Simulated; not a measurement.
# Lu4K4S8, r2SCAN: a self-consistent calculation at fixed positions

Program: an electronic-structure code (development build), plane waves with its own PAW datasets. The cell is a slab in vacuum. It was generated, and needn't be a real material.

## Input

Lengths are in Å, energies in eV and positions fractional. Keys for the starting density, mixing and convergence are left out.

```yaml
crystal:
  lattice:
    - [7.529238, 0.0, 0.0]
    - [0.995775, -3.776765, 0.0]
    - [0.0, 0.0, 20.960732]
  atoms:
    - { symbol: Lu, position: [0.477825, 0.478449, 0.01197] }
    - { symbol: Lu, position: [0.383545, 0.940396, 0.18539] }
    - { symbol: Lu, position: [0.340702, 0.509361, 0.351926] }
    - { symbol: Lu, position: [0.251639, 0.037519, 0.499111] }
    - { symbol: K, position: [0.021442, 0.711963, 0.110267] }
    - { symbol: K, position: [0.859749, 0.294858, 0.26724] }
    - { symbol: K, position: [0.795809, 0.827536, 0.433189] }
    - { symbol: K, position: [0.768694, 0.223297, 0.58032] }
    - { symbol: S, position: [0.638806, 0.428684, 0.141489] }
    - { symbol: S, position: [0.593422, 0.896429, 0.287782] }
    - { symbol: S, position: [0.498835, 0.364783, 0.449561] }
    - { symbol: S, position: [0.413711, 0.907189, 0.624729] }
    - { symbol: S, position: [0.288684, 0.067498, 0.058095] }
    - { symbol: S, position: [0.214828, 0.583242, 0.214897] }
    - { symbol: S, position: [0.129312, 0.172735, 0.375947] }
    - { symbol: S, position: [0.056017, 0.709065, 0.530684] }
kpoints:
  mp_grid: { grid: [3, 5, 1], shift: [0.5, 0.5, 0.0] }
magnetization:
  spin_polarized: false
scf:
  occupations: { method: fermi_dirac }
  lower_state_search: "off"
hamiltonian:
  pseudopotentials: { kind: paw }
  xc: r2scan
basis:
  ecutwfc: 500
```

## Result

- Free energy: -72413.8674 eV per cell, -4525.8667 eV per atom (its zero depends on the PAW datasets)
- Energy extrapolated to zero smearing: -72413.7842 eV per cell
- Valence electrons: 184
- k-points at the start of the run: 8
- Spin: not polarised

Electrons near each atom are the smooth valence density's integral over a sphere (radii in Å: Lu 1.40, K 1.40, S 1.32). The spheres may overlap, only waves up to 11 Å⁻¹ are summed, and the values aren't ionic charges.

| Atom | Electrons |
|---|---|
| Lu 1 | 22.69 |
| Lu 2 | 23.20 |
| Lu 3 | 23.04 |
| Lu 4 | 22.97 |
| K 5 | 7.94 |
| K 6 | 7.94 |
| K 7 | 7.94 |
| K 8 | 7.86 |
| S 9 | 5.32 |
| S 10 | 5.40 |
| S 11 | 5.55 |
| S 12 | 5.00 |
| S 13 | 5.48 |
| S 14 | 5.72 |
| S 15 | 5.55 |
| S 16 | 5.59 |

Long-wave Fourier components of the smooth valence density, as its integral over the cell times exp(-iG·r), in electrons:

| h k l | d, Å | Re | Im |
|---|---|---|---|
| 0 0 1 | 20.961 | -25.8 | -77.2 |
| 0 0 2 | 10.480 | 30.2 | -13.1 |
| 1 0 0 | 7.280 | -45.8 | -52.3 |
| 0 0 3 | 6.987 | -7.07 | -4.98 |
| 1 0 1 | 6.877 | -46.4 | 32.6 |
| 1 0 -1 | 6.877 | 6.04 | -7.31 |
| 1 0 2 | 5.979 | -2.33 | -7.79 |
| 1 0 -2 | 5.979 | -8.55 | -14.0 |
| 0 0 4 | 5.240 | 16.1 | -2.82 |
| 1 0 3 | 5.041 | -30.7 | 12.8 |
| 1 0 -3 | 5.041 | -11.9 | 9.44 |
| 1 0 4 | 4.253 | -4.74 | -15.7 |
| 1 0 -4 | 4.253 | -12.9 | 2.51 |
| 0 0 5 | 4.192 | 18.0 | 11.5 |

This state isn't known to be the ground state.
